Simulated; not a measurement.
# B2O6Li2Cd2, PBE: a self-consistent calculation at fixed positions

Program: an electronic-structure code (development build), plane waves with its own PAW datasets. The cell is strained, with displaced atoms. It was generated, and needn't be a real material.

## Input

Lengths are in Å, energies in eV and positions fractional. Keys for the starting density, mixing and convergence are left out.

```yaml
crystal:
  lattice:
    - [1.975926, 4.030254, 2.703884]
    - [6.209248, -0.094352, 0.0476]
    - [-0.076413, 0.204913, -5.490462]
  atoms:
    - { symbol: B, position: [0.229016, 0.728944, 0.941062] }
    - { symbol: B, position: [0.798207, 0.240259, 0.063904] }
    - { symbol: O, position: [0.378409, 0.802462, 0.868707] }
    - { symbol: O, position: [0.599357, 0.184179, 0.132621] }
    - { symbol: O, position: [0.288708, 0.695531, 0.230925] }
    - { symbol: O, position: [0.743988, 0.287919, 0.786254] }
    - { symbol: Li, position: [0.429715, 0.322535, 0.352204] }
    - { symbol: Li, position: [0.564712, 0.683076, 0.64849] }
    - { symbol: Cd, position: [0.154625, 0.242683, 0.76136] }
    - { symbol: Cd, position: [0.803827, 0.782626, 0.24325] }
    - { symbol: O, position: [0.01225, 0.312161, 0.256777] }
    - { symbol: O, position: [0.969712, 0.668673, 0.719151] }
kpoints:
  mp_grid: { grid: [4, 3, 4], shift: [0.5, 0.5, 0.5] }
magnetization:
  spin_polarized: false
scf:
  occupations: { method: fermi_dirac }
  lower_state_search: "off"
hamiltonian:
  pseudopotentials: { kind: paw }
  xc: pbe
basis:
  ecutwfc: 420
```

## Result

- Free energy: -20641.8891 eV per cell, -1720.1574 eV per atom (its zero depends on the PAW datasets)
- Energy extrapolated to zero smearing: -20641.8891 eV per cell
- Valence electrons: 88
- k-points at the start of the run: 24
- Spin: not polarised

Electrons near each atom are the smooth valence density's integral over a sphere (radii in Å: B 1.15, O 0.95, Li 1.40, Cd 1.40). The spheres may overlap, only waves up to 11 Å⁻¹ are summed, and the values aren't ionic charges.

| Atom | Electrons |
|---|---|
| B 1 | 5.24 |
| B 2 | 5.21 |
| O 3 | 6.01 |
| O 4 | 5.86 |
| O 5 | 5.74 |
| O 6 | 5.81 |
| Li 7 | 3.44 |
| Li 8 | 3.50 |
| Cd 9 | 18.72 |
| Cd 10 | 18.65 |
| O 11 | 5.85 |
| O 12 | 5.74 |

Long-wave Fourier components of the smooth valence density, as its integral over the cell times exp(-iG·r), in electrons:

| h k l | d, Å | Re | Im |
|---|---|---|---|
| 0 1 0 | 5.658 | -2.00 | -0.63 |
| 0 0 1 | 4.689 | 10.6 | -0.33 |
| 1 0 -1 | 4.476 | -24.7 | -5.26 |
| 1 1 0 | 4.300 | -15.1 | -2.19 |
| 1 0 0 | 4.157 | 11.9 | 1.90 |
| 1 1 -1 | 4.049 | -14.6 | -1.38 |
| 0 1 1 | 4.021 | 23.8 | -4.37 |
| 0 1 -1 | 3.304 | -14.7 | 1.12 |
| 1 -1 -1 | 3.142 | -7.63 | 3.95 |
| 1 2 0 | 2.978 | -14.3 | 0.97 |
| 1 -1 0 | 2.838 | 6.33 | 6.61 |
| 0 2 0 | 2.829 | -48.2 | 1.73 |
| 1 0 -2 | 2.743 | -24.5 | -1.71 |
| 1 2 -1 | 2.726 | 8.00 | -0.54 |

This state isn't known to be the ground state.
